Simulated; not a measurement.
# O6Ga2Sn2, a composed functional: a self-consistent calculation at fixed positions

Program: an electronic-structure code (development build), plane waves with its own PAW datasets. The cell is a known structure type with other elements put in, then strained and with its atoms displaced. It was generated, and needn't be a real material.

## Input

Lengths are in Å, energies in eV and positions fractional. Keys for the starting density, mixing and convergence are left out.

```yaml
crystal:
  lattice:
    - [1.606379, 2.863983, -0.010061]
    - [-1.677872, 2.90526, 0.025967]
    - [-0.131039, 0.033401, 11.893862]
  atoms:
    - { symbol: O, position: [0.326175, 0.375649, 0.080498] }
    - { symbol: O, position: [0.698107, 0.599319, 0.573168] }
    - { symbol: O, position: [0.310691, 0.436515, 0.400641] }
    - { symbol: O, position: [0.637594, 0.675223, 0.897316] }
    - { symbol: O, position: [0.943048, 0.029635, 0.239295] }
    - { symbol: O, position: [0.925657, 0.039956, 0.743208] }
    - { symbol: Ga, position: [0.384348, 0.330534, 0.250674] }
    - { symbol: Ga, position: [0.722567, 0.671664, 0.755996] }
    - { symbol: Sn, position: [0.075461, 0.973187, 0.985916] }
    - { symbol: Sn, position: [0.928594, 0.083076, 0.48753] }
kpoints:
  mp_grid: { grid: [6, 6, 2], shift: [0.0, 0.5, 0.0] }
magnetization:
  spin_polarized: false
scf:
  occupations: { method: cold, width: 0.0508 }
  lower_state_search: "off"
hamiltonian:
  pseudopotentials: { kind: paw }
  xc:
    exchange: { pbe: { weight: 1.0, kappa: 0.596, mu: 0.1954 } }
    correlation: lda
basis:
  ecutwfc: 420
```

## Result

- Free energy: -23148.0729 eV per cell, -2314.8073 eV per atom (its zero depends on the PAW datasets)
- Energy extrapolated to zero smearing: -23148.0719 eV per cell
- Valence electrons: 90
- k-points at the start of the run: 36
- Spin: not polarised

Electrons near each atom are the smooth valence density's integral over a sphere (radii in Å: O 0.95, Ga 1.40, Sn 1.40). The spheres may overlap, only waves up to 11 Å⁻¹ are summed, and the values aren't ionic charges.

| Atom | Electrons |
|---|---|
| O 1 | 5.76 |
| O 2 | 5.83 |
| O 3 | 5.86 |
| O 4 | 5.95 |
| O 5 | 5.95 |
| O 6 | 5.88 |
| Ga 7 | 13.82 |
| Ga 8 | 13.78 |
| Sn 9 | 12.64 |
| Sn 10 | 12.83 |

Long-wave Fourier components of the smooth valence density, as its integral over the cell times exp(-iG·r), in electrons:

| h k l | d, Å | Re | Im |
|---|---|---|---|
| 0 0 1 | 11.892 | 0.37 | -0.02 |
| 0 0 2 | 5.946 | -1.18 | 5.04 |
| 0 0 3 | 3.964 | -2.47 | 0.13 |
| 0 0 4 | 2.973 | 31.2 | 2.48 |
| 0 1 0 | 2.884 | 2.10 | -2.79 |
| 1 1 0 | 2.884 | 11.0 | 2.31 |
| 1 0 0 | 2.823 | 6.11 | 5.76 |
| 0 1 1 | 2.817 | -18.4 | 6.13 |
| 1 1 1 | 2.806 | 20.9 | -7.12 |
| 1 1 -1 | 2.799 | -24.4 | 4.46 |
| 0 1 -1 | 2.789 | 24.3 | 3.50 |
| 1 0 -1 | 2.757 | 20.6 | -11.7 |
| 1 0 1 | 2.737 | -23.4 | -2.93 |
| 0 1 2 | 2.617 | 4.88 | 0.65 |

This state isn't known to be the ground state.
